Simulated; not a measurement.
# SiHf, r2SCAN: a self-consistent calculation at fixed positions

Program: an electronic-structure code (development build), plane waves with its own PAW datasets. The cell is a known structure type with other elements put in, at an estimated volume. It was generated, and needn't be a real material.

## Input

Lengths are in Å, energies in eV and positions fractional. Keys for the starting density, mixing and convergence are left out.

```yaml
crystal:
  lattice:
    - [3.302686, 0.0, 0.0]
    - [0.0, 3.302686, 0.0]
    - [0.0, 0.0, 3.302686]
  atoms:
    - { symbol: Si, position: [0.5, 0.5, 0.5] }
    - { symbol: Hf, position: [0.0, 0.0, 0.0] }
kpoints:
  mp_grid: { grid: [5, 5, 5], shift: [0.0, 0.0, 0.0] }
magnetization:
  spin_polarized: false
scf:
  occupations: { method: fermi_dirac }
  lower_state_search: "off"
hamiltonian:
  pseudopotentials: { kind: paw }
  xc: r2scan
basis:
  ecutwfc: 500
```

## Result

- Free energy: -16372.5885 eV per cell, -8186.2943 eV per atom (its zero depends on the PAW datasets)
- Energy extrapolated to zero smearing: -16372.5542 eV per cell
- Valence electrons: 30
- k-points at the start of the run: 10
- Spin: not polarised

Electrons near each atom are the smooth valence density's integral over a sphere (radii in Å: Si 1.40, Hf 1.40). The spheres may overlap, only waves up to 11 Å⁻¹ are summed, and the values aren't ionic charges.

| Atom | Electrons |
|---|---|
| Si 1 | 3.39 |
| Hf 2 | 24.03 |

Long-wave Fourier components of the smooth valence density, as its integral over the cell times exp(-iG·r), in electrons:

| h k l | d, Å | Re | Im |
|---|---|---|---|
| 0 0 1 | 3.303 | 17.1 | 0.00 |
| 0 1 0 | 3.303 | 17.1 | 0.00 |
| 1 0 0 | 3.303 | 17.1 | 0.00 |
| 0 1 1 | 2.335 | 14.6 | 0.00 |
| 0 1 -1 | 2.335 | 14.6 | 0.00 |
| 1 0 1 | 2.335 | 14.6 | 0.00 |
| 1 0 -1 | 2.335 | 14.6 | 0.00 |
| 1 1 0 | 2.335 | 14.6 | 0.00 |
| 1 -1 0 | 2.335 | 14.6 | 0.00 |
| 1 1 1 | 1.907 | 11.6 | 0.00 |
| 1 1 -1 | 1.907 | 11.6 | 0.00 |
| 1 -1 1 | 1.907 | 11.6 | 0.00 |
| 1 -1 -1 | 1.907 | 11.6 | 0.00 |
| 0 0 2 | 1.651 | 9.21 | 0.00 |

This state isn't known to be the ground state.
